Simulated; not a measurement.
# O3CrCe, PBE: a self-consistent calculation at fixed positions

Program: an electronic-structure code (development build), plane waves with its own PAW datasets. The cell matches entry 4124862 of the Crystallography Open Database, at 1.042 times its volume per atom.

## Input

Lengths are in Å, energies in eV and positions fractional. Keys for the starting density, mixing and convergence are left out.

```yaml
crystal:
  lattice:
    - [3.944329, 0.0, 0.0]
    - [0.0, 3.944329, 0.0]
    - [0.0, 0.0, 3.944329]
  atoms:
    - { symbol: O, position: [0.5, 0.5, 0.0] }
    - { symbol: O, position: [0.0, 0.5, 0.5] }
    - { symbol: O, position: [0.5, 0.0, 0.5] }
    - { symbol: Cr, position: [0.5, 0.5, 0.5] }
    - { symbol: Ce, position: [0.0, 0.0, 0.0] }
kpoints:
  mp_grid: { grid: [5, 5, 5], shift: [0.0, 0.0, 0.0] }
magnetization:
  spin_polarized: false
scf:
  occupations: { method: fermi_dirac }
  lower_state_search: "off"
hamiltonian:
  pseudopotentials: { kind: paw }
  xc: pbe
basis:
  ecutwfc: 420
```

## Result

- Free energy: -11660.2604 eV per cell, -2332.0521 eV per atom (its zero depends on the PAW datasets)
- Energy extrapolated to zero smearing: -11660.0675 eV per cell
- Valence electrons: 44
- k-points at the start of the run: 10
- Spin: not polarised

Electrons near each atom are the smooth valence density's integral over a sphere (radii in Å: O 0.95, Cr 1.40, Ce 1.40). The spheres may overlap, only waves up to 11 Å⁻¹ are summed, and the values aren't ionic charges.

| Atom | Electrons |
|---|---|
| O 1 | 5.67 |
| O 2 | 5.67 |
| O 3 | 5.67 |
| Cr 4 | 14.28 |
| Ce 5 | 9.17 |

Long-wave Fourier components of the smooth valence density, as the integral over the cell of the density times exp(-iG·r), in electrons:

| h k l | d, Å | Re | Im |
|---|---|---|---|
| 0 0 1 | 3.944 | -9.31 | 0.00 |
| 0 1 0 | 3.944 | -9.31 | 0.00 |
| 1 0 0 | 3.944 | -9.31 | 0.00 |
| 0 1 1 | 2.789 | 8.62 | 0.00 |
| 0 1 -1 | 2.789 | 8.62 | 0.00 |
| 1 0 1 | 2.789 | 8.62 | 0.00 |
| 1 0 -1 | 2.789 | 8.62 | 0.00 |
| 1 1 0 | 2.789 | 8.62 | 0.00 |
| 1 -1 0 | 2.789 | 8.62 | 0.00 |
| 1 1 1 | 2.277 | 5.66 | 0.00 |
| 1 1 -1 | 2.277 | 5.66 | 0.00 |
| 1 -1 1 | 2.277 | 5.66 | 0.00 |
| 1 -1 -1 | 2.277 | 5.66 | 0.00 |
| 0 0 2 | 1.972 | 16.7 | 0.00 |

This state isn't known to be the ground state. Spin polarisation was switched off, and a magnetic state may lie much lower.
